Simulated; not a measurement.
# Eu2Si4Al4, r2SCAN +U: a self-consistent calculation at fixed positions

Program: an electronic-structure code (development build), plane waves with its own PAW datasets. The cell is strained, with displaced atoms. It was generated, and needn't be a real material.

## Input

Lengths are in Å, energies in eV and positions fractional. Keys for the starting density, mixing and convergence are left out.

```yaml
crystal:
  lattice:
    - [6.292069, 3.593629, -0.021765]
    - [-2.093253, 3.586522, 0.026298]
    - [2.057685, 3.618709, 7.204532]
  atoms:
    - { symbol: Eu, position: [0.980757, 0.050279, 0.991121] }
    - { symbol: Eu, position: [0.492654, 0.483341, 0.012969] }
    - { symbol: Si, position: [0.042356, 0.377674, 0.257374] }
    - { symbol: Si, position: [0.548894, 0.860983, 0.265637] }
    - { symbol: Si, position: [0.456456, 0.148267, 0.734109] }
    - { symbol: Si, position: [0.97661, 0.641553, 0.719847] }
    - { symbol: Al, position: [0.339865, 0.703414, 0.62681] }
    - { symbol: Al, position: [0.861422, 0.170451, 0.619053] }
    - { symbol: Al, position: [0.154086, 0.82228, 0.363889] }
    - { symbol: Al, position: [0.646444, 0.29069, 0.372102] }
kpoints:
  mp_grid: { grid: [3, 5, 3], shift: [0.0, 0.0, 0.5] }
magnetization:
  spin_polarized: true
scf:
  occupations: { method: fermi_dirac, width: 0.0701 }
hamiltonian:
  pseudopotentials: { kind: paw }
  xc: r2scan
  hubbard:
    projectors: all-electron-ortho-atomic
    sites: [{ species: Eu, l: f, u: 5.78, j: 0.57 }]
basis:
  ecutwfc: 500
```

## Result

- Free energy: -22281.2175 eV per cell, -2228.1218 eV per atom (its zero depends on the PAW datasets)
- Energy extrapolated to zero smearing: -22281.2045 eV per cell
- Valence electrons: 62
- k-points at the start of the run: 23
- Spin: collinear
- Total spin moment of the cell: about 14.0 μB

Electrons near each atom are the smooth valence density's integral over a sphere (radii in Å: Eu 1.40, Si 1.40, Al 1.40). The spheres may overlap, only waves up to 11 Å⁻¹ are summed, and the values aren't ionic charges. The spin moments are the program's own, from other spheres that don't overlap.

| Atom | Electrons | Spin moment, μB |
|---|---|---|
| Eu 1 | 14.92 | 6.87 |
| Eu 2 | 14.90 | 6.89 |
| Si 3 | 3.46 | -0.03 |
| Si 4 | 3.53 | -0.03 |
| Si 5 | 3.40 | -0.03 |
| Si 6 | 3.57 | -0.03 |
| Al 7 | 2.17 | -0.01 |
| Al 8 | 2.09 | -0.01 |
| Al 9 | 2.12 | -0.01 |
| Al 10 | 2.14 | -0.01 |

Long-wave Fourier components of the smooth valence density, as its integral over the cell times exp(-iG·r), in electrons:

| h k l | d, Å | Re | Im |
|---|---|---|---|
| 0 0 1 | 7.202 | 22.4 | -0.62 |
| 1 0 0 | 6.488 | 0.17 | 0.58 |
| 1 0 1 | 6.457 | 0.14 | 3.20 |
| 1 0 -1 | 4.013 | -0.47 | -0.87 |
| 0 1 1 | 4.003 | -0.56 | -3.50 |
| 1 0 2 | 3.991 | -0.40 | 3.84 |
| 0 1 0 | 3.976 | -0.31 | -4.87 |
| 2 0 1 | 3.623 | 16.3 | 3.60 |
| 1 -1 0 | 3.617 | 16.4 | 4.15 |
| 0 0 2 | 3.601 | 15.4 | -1.10 |
| 1 1 1 | 3.588 | 17.2 | -0.68 |
| 1 -1 -1 | 3.251 | 18.0 | 4.16 |
| 2 0 0 | 3.244 | 24.6 | 3.04 |
| 2 0 2 | 3.229 | 18.5 | 3.01 |

This state isn't known to be the ground state.
